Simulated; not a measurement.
# Na6S12Cr6, PBEsol: a self-consistent calculation at fixed positions

Program: an electronic-structure code (development build), plane waves with its own PAW datasets. The cell is a slab in vacuum. It was generated, and needn't be a real material.

## Input

Lengths are in Å, energies in eV and positions fractional. Keys for the starting density, mixing and convergence are left out.

```yaml
crystal:
  lattice:
    - [6.613134, 0.0, 0.0]
    - [1.081964, -3.484117, 0.0]
    - [0.0, 0.0, 34.50900897]
  atoms:
    - { symbol: Na, position: [0.456893, 0.218008, 0.29095267] }
    - { symbol: Na, position: [0.402698, 0.84769, 0.38311147] }
    - { symbol: Na, position: [0.299866, 0.422355, 0.46723118] }
    - { symbol: Na, position: [0.251626, 0.033008, 0.55708691] }
    - { symbol: Na, position: [0.121559, 0.654082, 0.6516206] }
    - { symbol: Na, position: [0.085846, 0.211908, 0.73396165] }
    - { symbol: S, position: [0.749834, 0.630309, 0.27008841] }
    - { symbol: S, position: [0.655112, 0.17467, 0.36365129] }
    - { symbol: S, position: [0.610229, 0.761933, 0.45230606] }
    - { symbol: S, position: [0.555046, 0.3662, 0.53745836] }
    - { symbol: S, position: [0.439887, 0.980307, 0.62491141] }
    - { symbol: S, position: [0.370238, 0.550245, 0.72095344] }
    - { symbol: S, position: [0.131898, 0.88343, 0.31736452] }
    - { symbol: S, position: [0.074695, 0.488953, 0.40515893] }
    - { symbol: S, position: [0.994285, 0.069524, 0.48786529] }
    - { symbol: S, position: [0.923014, 0.661235, 0.58171933] }
    - { symbol: S, position: [0.864608, 0.299815, 0.66537487] }
    - { symbol: S, position: [0.770027, 0.924949, 0.75368751] }
    - { symbol: Cr, position: [0.000327, 0.970805, 0.24631249] }
    - { symbol: Cr, position: [0.907632, 0.533385, 0.34001207] }
    - { symbol: Cr, position: [0.85565, 0.162106, 0.42581389] }
    - { symbol: Cr, position: [0.760502, 0.750245, 0.51320361] }
    - { symbol: Cr, position: [0.702616, 0.335446, 0.60533924] }
    - { symbol: Cr, position: [0.619673, 0.892268, 0.69146621] }
kpoints:
  mp_grid: { grid: [3, 5, 1], shift: [0.5, 0.5, 0.0] }
magnetization:
  spin_polarized: false
scf:
  occupations: { method: methfessel_paxton, width: 0.1629 }
  lower_state_search: "off"
hamiltonian:
  pseudopotentials: { kind: paw }
  xc: pbesol
efield:
  axis: 3
  dipole_correction: true
basis:
  ecutwfc: 420
```

## Result

- Free energy: -39575.8165 eV per cell, -1648.9924 eV per atom (its zero depends on the PAW datasets)
- Energy extrapolated to zero smearing: -39575.8030 eV per cell
- Valence electrons: 210
- k-points at the start of the run: 8
- Spin: not polarised

Electrons near each atom are the smooth valence density's integral over a sphere (radii in Å: Na 1.40, S 1.32, Cr 1.40). The spheres may overlap, only waves up to 11 Å⁻¹ are summed, and the values aren't ionic charges.

| Atom | Electrons |
|---|---|
| Na 1 | 8.33 |
| Na 2 | 8.49 |
| Na 3 | 8.42 |
| Na 4 | 8.36 |
| Na 5 | 8.50 |
| Na 6 | 8.41 |
| S 7 | 5.22 |
| S 8 | 5.34 |
| S 9 | 5.37 |
| S 10 | 5.38 |
| S 11 | 5.27 |
| S 12 | 5.18 |
| S 13 | 5.30 |
| S 14 | 5.40 |
| S 15 | 5.39 |
| S 16 | 5.35 |
| S 17 | 5.40 |
| S 18 | 5.06 |
| Cr 19 | 12.83 |
| Cr 20 | 13.18 |
| Cr 21 | 13.41 |
| Cr 22 | 13.40 |
| Cr 23 | 13.32 |
| Cr 24 | 13.05 |

Long-wave Fourier components of the smooth valence density, as the integral over the cell of the density times exp(-iG·r), in electrons:

| h k l | d, Å | Re | Im |
|---|---|---|---|
| 0 0 1 | 34.509 | -125 | -2.29 |
| 0 0 2 | 17.255 | -11.8 | -0.35 |
| 0 0 3 | 11.503 | 37.8 | -0.38 |
| 0 0 4 | 8.627 | 11.1 | 6.42 |
| 0 0 5 | 6.902 | -18.1 | -5.34 |
| 1 0 0 | 6.316 | 16.2 | 31.1 |
| 1 0 1 | 6.212 | -4.74 | -37.1 |
| 1 0 -1 | 6.212 | -1.37 | -5.09 |
| 1 0 2 | 5.931 | -7.08 | 14.0 |
| 1 0 -2 | 5.931 | -12.7 | -5.66 |
| 0 0 6 | 5.752 | -11.2 | -3.39 |
| 1 0 3 | 5.536 | -3.58 | 3.70 |
| 1 0 -3 | 5.536 | 2.11 | 1.44 |
| 1 0 4 | 5.096 | 8.01 | 0.08 |

This state isn't known to be the ground state. Spin polarisation was switched off, and a magnetic state may lie much lower.
